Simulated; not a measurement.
# Ni2NbGa, a composed functional: a self-consistent calculation at fixed positions

Program: an electronic-structure code (development build), plane waves with its own PAW datasets. The cell is a known structure type with other elements put in, at an estimated volume. It was generated, and needn't be a real material.

## Input

Lengths are in Å, energies in eV and positions fractional. Keys for the starting density, mixing and convergence are left out.

```yaml
crystal:
  lattice:
    - [0.0, 2.997794, 2.997794]
    - [2.997794, 0.0, 2.997794]
    - [2.997794, 2.997794, 0.0]
  atoms:
    - { symbol: Ni, position: [0.25, 0.25, 0.25] }
    - { symbol: Ni, position: [0.75, 0.75, 0.75] }
    - { symbol: Nb, position: [0.5, 0.5, 0.5] }
    - { symbol: Ga, position: [0.0, 0.0, 0.0] }
kpoints:
  mp_grid: { grid: [5, 5, 5], shift: [0.0, 0.0, 0.0] }
magnetization:
  spin_polarized: false
scf:
  occupations: { method: gaussian, width: 0.0122 }
  lower_state_search: "off"
hamiltonian:
  pseudopotentials: { kind: paw }
  xc: { exchange: { pbe: 0.65, slater: 0.35 }, correlation: lyp }
basis:
  ecutwfc: 420
```

## Result

- Free energy: -19854.1598 eV per cell, -4963.5400 eV per atom (its zero depends on the PAW datasets)
- Energy extrapolated to zero smearing: -19854.1595 eV per cell
- Valence electrons: 62
- k-points at the start of the run: 10
- Spin: not polarised

Electrons near each atom are the smooth valence density's integral over a sphere (radii in Å: Ni 1.38, Nb 1.40, Ga 1.40). The spheres may overlap, only waves up to 11 Å⁻¹ are summed, and the values aren't ionic charges.

| Atom | Electrons |
|---|---|
| Ni 1 | 17.99 |
| Ni 2 | 17.99 |
| Nb 3 | 11.47 |
| Ga 4 | 12.45 |

Long-wave Fourier components of the smooth valence density, as the integral over the cell of the density times exp(-iG·r), in electrons:

| h k l | d, Å | Re | Im |
|---|---|---|---|
| 0 0 1 | 3.462 | 1.98 | 0.00 |
| 0 1 0 | 3.462 | 1.98 | 0.00 |
| 1 0 0 | 3.462 | 1.98 | 0.00 |
| 1 1 1 | 3.462 | 1.98 | 0.00 |
| 0 1 1 | 2.998 | -11.5 | 0.00 |
| 1 0 1 | 2.998 | -11.5 | 0.00 |
| 1 1 0 | 2.998 | -11.5 | 0.00 |
| 0 1 -1 | 2.120 | 33.3 | 0.00 |
| 1 0 -1 | 2.120 | 33.3 | 0.00 |
| 1 1 2 | 2.120 | 33.3 | 0.00 |
| 1 -1 0 | 2.120 | 33.3 | 0.00 |
| 1 2 1 | 2.120 | 33.3 | 0.00 |
| 2 1 1 | 2.120 | 33.3 | 0.00 |
| 1 1 -1 | 1.808 | 3.39 | 0.00 |

This state isn't known to be the ground state. Spin polarisation was switched off, and a magnetic state may lie much lower.
